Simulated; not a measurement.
# PdBe15O16, r2SCAN: a self-consistent calculation at fixed positions

Program: an electronic-structure code (development build), plane waves with its own PAW datasets. The cell is a crystal's, with a point defect. It was generated, and needn't be a real material.

## Input

Lengths are in Å, energies in eV and positions fractional. Keys for the starting density, mixing and convergence are left out.

```yaml
crystal:
  lattice:
    - [5.38927567, 0.0, 0.0]
    - [-2.69463784, 4.66724964, 0.0]
    - [0.0, 0.0, 8.70368021]
  atoms:
    - { symbol: Pd, position: [0.166666667, 0.833333333, 0.0], spin: 2.0 }
    - { symbol: Be, position: [0.166666667, 0.833333333, 0.5] }
    - { symbol: Be, position: [0.166666667, 0.333333333, 0.0] }
    - { symbol: Be, position: [0.166666667, 0.333333333, 0.5] }
    - { symbol: Be, position: [0.666666667, 0.833333333, 0.0] }
    - { symbol: Be, position: [0.666666667, 0.833333333, 0.5] }
    - { symbol: Be, position: [0.666666667, 0.333333333, 0.0] }
    - { symbol: Be, position: [0.666666667, 0.333333333, 0.5] }
    - { symbol: Be, position: [0.333333333, 0.666666667, 0.25] }
    - { symbol: Be, position: [0.333333333, 0.666666667, 0.75] }
    - { symbol: Be, position: [0.333333333, 0.166666667, 0.25] }
    - { symbol: Be, position: [0.333333333, 0.166666667, 0.75] }
    - { symbol: Be, position: [0.833333333, 0.666666667, 0.25] }
    - { symbol: Be, position: [0.833333333, 0.666666667, 0.75] }
    - { symbol: Be, position: [0.833333333, 0.166666667, 0.25] }
    - { symbol: Be, position: [0.833333333, 0.166666667, 0.75] }
    - { symbol: O, position: [0.166666667, 0.833333333, 0.203256227] }
    - { symbol: O, position: [0.166666667, 0.833333333, 0.6895] }
    - { symbol: O, position: [0.166666667, 0.333333333, 0.1895] }
    - { symbol: O, position: [0.166666667, 0.333333333, 0.6895] }
    - { symbol: O, position: [0.666666667, 0.833333333, 0.1895] }
    - { symbol: O, position: [0.666666667, 0.833333333, 0.6895] }
    - { symbol: O, position: [0.666666667, 0.333333333, 0.1895] }
    - { symbol: O, position: [0.666666667, 0.333333333, 0.6895] }
    - { symbol: O, position: [0.333333333, 0.666666667, 0.4395] }
    - { symbol: O, position: [0.345482859, 0.654517141, 0.935089722] }
    - { symbol: O, position: [0.333333333, 0.166666667, 0.4395] }
    - { symbol: O, position: [0.345482859, 0.190965717, 0.935089722] }
    - { symbol: O, position: [0.833333333, 0.666666667, 0.4395] }
    - { symbol: O, position: [0.809034283, 0.654517141, 0.935089722] }
    - { symbol: O, position: [0.833333333, 0.166666667, 0.4395] }
    - { symbol: O, position: [0.833333333, 0.166666667, 0.9395] }
kpoints:
  mp_grid: { grid: [4, 4, 2], shift: [0.0, 0.0, 0.5] }
magnetization:
  spin_polarized: true
scf:
  occupations: { method: gaussian, width: 0.0348 }
hamiltonian:
  pseudopotentials: { kind: paw }
  xc: r2scan
basis:
  ecutwfc: 500
```

## Result

- Free energy: -17522.1514 eV per cell, -547.5672 eV per atom (its zero depends on the PAW datasets)
- Energy extrapolated to zero smearing: -17522.1503 eV per cell
- Valence electrons: 144
- k-points at the start of the run: 5
- Spin: collinear
- Total spin moment of the cell: about 2.0 μB

Electrons near each atom are the smooth valence density's integral over a sphere (radii in Å: Pd 1.40, Be 1.31, O 0.95). The spheres may overlap, only waves up to 11 Å⁻¹ are summed, and the values aren't ionic charges. The spin moments are the program's own, from other spheres that don't overlap.

| Atom | Electrons | Spin moment, μB |
|---|---|---|
| Pd 1 | 19.68 | 0.83 |
| Be 2 | 4.48 | 0.00 |
| Be 3 | 4.80 | 0.00 |
| Be 4 | 4.49 | 0.00 |
| Be 5 | 4.80 | 0.00 |
| Be 6 | 4.49 | 0.00 |
| Be 7 | 4.80 | 0.00 |
| Be 8 | 4.49 | 0.00 |
| Be 9 | 4.62 | 0.00 |
| Be 10 | 4.62 | 0.00 |
| Be 11 | 4.62 | 0.00 |
| Be 12 | 4.62 | 0.00 |
| Be 13 | 4.62 | 0.00 |
| Be 14 | 4.62 | 0.00 |
| Be 15 | 4.48 | 0.00 |
| Be 16 | 4.49 | 0.00 |
| O 17 | 6.12 | 0.14 |
| O 18 | 5.98 | 0.02 |
| O 19 | 5.98 | 0.00 |
| O 20 | 5.98 | 0.00 |
| O 21 | 5.98 | 0.00 |
| O 22 | 5.98 | 0.00 |
| O 23 | 5.98 | 0.00 |
| O 24 | 5.98 | 0.00 |
| O 25 | 5.98 | 0.01 |
| O 26 | 6.13 | 0.14 |
| O 27 | 5.98 | 0.01 |
| O 28 | 6.13 | 0.14 |
| O 29 | 5.98 | 0.01 |
| O 30 | 6.13 | 0.14 |
| O 31 | 5.98 | 0.00 |
| O 32 | 5.98 | 0.00 |

Long-wave Fourier components of the smooth valence density, as its integral over the cell times exp(-iG·r), in electrons:

| h k l | d, Å | Re | Im |
|---|---|---|---|
| 0 0 1 | 8.704 | 14.6 | 0.29 |
| 0 1 0 | 4.667 | 5.30 | 10.9 |
| 1 0 0 | 4.667 | 5.30 | -10.9 |
| 1 -1 0 | 4.667 | -5.30 | -10.9 |
| 0 0 2 | 4.352 | 12.2 | 1.37 |
| 0 1 1 | 4.113 | 5.36 | 9.40 |
| 0 1 -1 | 4.113 | 4.67 | 10.9 |
| 1 0 1 | 4.113 | 4.67 | -10.9 |
| 1 0 -1 | 4.113 | 5.36 | -9.40 |
| 1 -1 1 | 4.113 | -5.36 | -9.40 |
| 1 -1 -1 | 4.113 | -4.67 | -10.9 |
| 0 1 2 | 3.183 | 4.50 | 8.15 |
| 0 1 -2 | 3.183 | 4.94 | 9.62 |
| 1 0 2 | 3.183 | 4.94 | -9.62 |

This state isn't known to be the ground state.
